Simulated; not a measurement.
# Sb2TeSe2, PBE: a self-consistent calculation at fixed positions

Program: an electronic-structure code (development build), plane waves with its own PAW datasets. The cell is strained, with displaced atoms. It was generated, and needn't be a real material.

## Input

Lengths are in Å, energies in eV and positions fractional. Keys for the starting density, mixing and convergence are left out.

```yaml
crystal:
  lattice:
    - [2.00285, 3.537445, -0.03577]
    - [-1.986612, 3.52807, -0.010168]
    - [-0.066626, -2.418587, 9.759289]
  atoms:
    - { symbol: Sb, position: [0.370176, 0.423346, 0.150336] }
    - { symbol: Sb, position: [0.559988, 0.647395, 0.788537] }
    - { symbol: Te, position: [0.173221, 0.194418, 0.609296] }
    - { symbol: Se, position: [0.781063, 0.753656, 0.342485] }
    - { symbol: Se, position: [0.06054, 0.979812, 0.968981] }
kpoints:
  mp_grid: { grid: [5, 5, 2], shift: [0.5, 0.0, 0.0] }
magnetization:
  spin_polarized: false
scf:
  occupations: { method: methfessel_paxton, width: 0.0308 }
  lower_state_search: "off"
hamiltonian:
  pseudopotentials: { kind: paw }
  xc: pbe
basis:
  ecutwfc: 420
```

## Result

- Free energy: -30887.3757 eV per cell, -6177.4751 eV per atom (its zero depends on the PAW datasets)
- Energy extrapolated to zero smearing: -30887.3757 eV per cell
- Valence electrons: 78
- k-points at the start of the run: 26
- Spin: not polarised

Electrons near each atom are the smooth valence density's integral over a sphere (radii in Å: Sb 1.40, Te 1.40, Se 1.40). The spheres may overlap, only waves up to 11 Å⁻¹ are summed, and the values aren't ionic charges.

| Atom | Electrons |
|---|---|
| Sb 1 | 12.86 |
| Sb 2 | 13.07 |
| Te 3 | 14.08 |
| Se 4 | 14.79 |
| Se 5 | 15.05 |

Long-wave Fourier components of the smooth valence density, as the integral over the cell of the density times exp(-iG·r), in electrons:

| h k l | d, Å | Re | Im |
|---|---|---|---|
| 0 0 1 | 9.743 | 6.55 | 1.93 |
| 0 0 2 | 4.871 | -4.54 | -0.46 |
| 1 1 -1 | 3.512 | 0.71 | -2.83 |
| 1 0 0 | 3.449 | 2.27 | -5.56 |
| 0 1 0 | 3.445 | 1.00 | 6.66 |
| 1 1 0 | 3.424 | -1.92 | -8.14 |
| 1 0 -1 | 3.399 | -7.41 | -6.60 |
| 0 1 -1 | 3.370 | -2.41 | -3.69 |
| 0 0 3 | 3.248 | 10.4 | 3.33 |
| 1 1 -2 | 3.197 | 6.00 | 0.77 |
| 0 1 1 | 3.138 | 6.45 | 6.86 |
| 1 0 1 | 3.121 | 6.61 | -6.59 |
| 1 0 -2 | 3.014 | 42.6 | -14.0 |
| 1 1 1 | 3.006 | 45.1 | 11.6 |

This state isn't known to be the ground state.
